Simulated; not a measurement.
# Ba2N4, PBEsol: a self-consistent calculation at fixed positions

Program: an electronic-structure code (development build), plane waves with its own PAW datasets. The cell matches entry 4327589 of the Crystallography Open Database, at 0.980 times its volume per atom.

## Input

Lengths are in Å, energies in eV and positions fractional. Keys for the starting density, mixing and convergence are left out.

```yaml
crystal:
  lattice:
    - [3.563355, 2.183508, 0.0]
    - [3.563355, -2.183508, 0.0]
    - [1.84615, 0.0, -6.950065]
  atoms:
    - { symbol: Ba, position: [0.2004, 0.7996, 0.75] }
    - { symbol: Ba, position: [0.7996, 0.2004, 0.25] }
    - { symbol: "N", position: [0.4433, 0.1507, 0.9546] }
    - { symbol: "N", position: [0.8493, 0.5567, 0.5454] }
    - { symbol: "N", position: [0.5567, 0.8493, 0.0454] }
    - { symbol: "N", position: [0.1507, 0.4433, 0.4546] }
kpoints:
  mp_grid: { grid: [5, 5, 3], shift: [0.5, 0.5, 0.0] }
magnetization:
  spin_polarized: false
scf:
  occupations: { method: fermi_dirac }
  lower_state_search: "off"
hamiltonian:
  pseudopotentials: { kind: paw }
  xc: pbesol
basis:
  ecutwfc: 420
```

## Result

- Free energy: -13243.1398 eV per cell, -2207.1900 eV per atom (its zero depends on the PAW datasets)
- Energy extrapolated to zero smearing: -13243.0836 eV per cell
- Valence electrons: 40
- k-points at the start of the run: 24
- Spin: not polarised

Electrons near each atom are the smooth valence density's integral over a sphere (radii in Å: Ba 1.40, N 1.02). The spheres may overlap, only waves up to 11 Å⁻¹ are summed, and the values aren't ionic charges.

| Atom | Electrons |
|---|---|
| Ba 1 | 7.45 |
| Ba 2 | 7.45 |
| N 3 | 5.37 |
| N 4 | 5.37 |
| N 5 | 5.37 |
| N 6 | 5.37 |

Long-wave Fourier components of the smooth valence density, as its integral over the cell times exp(-iG·r), in electrons:

| h k l | d, Å | Re | Im |
|---|---|---|---|
| 0 1 0 | 3.688 | -0.04 | 0.00 |
| 1 0 0 | 3.688 | -0.04 | 0.00 |
| 0 0 2 | 3.475 | 3.55 | 0.00 |
| 0 1 1 | 3.461 | 3.27 | 0.00 |
| 1 0 1 | 3.461 | -3.27 | 0.00 |
| 1 1 0 | 3.444 | -3.43 | 0.00 |
| 0 1 -1 | 3.087 | 15.6 | 0.00 |
| 1 0 -1 | 3.087 | -15.6 | 0.00 |
| 1 1 2 | 2.837 | -18.8 | 0.00 |
| 0 1 2 | 2.723 | 0.33 | 0.00 |
| 1 0 2 | 2.723 | 0.33 | 0.00 |
| 0 1 -2 | 2.372 | -6.39 | 0.00 |
| 1 0 -2 | 2.372 | -6.39 | 0.00 |
| 1 -1 0 | 2.183 | -4.47 | 0.00 |

This state isn't known to be the ground state.
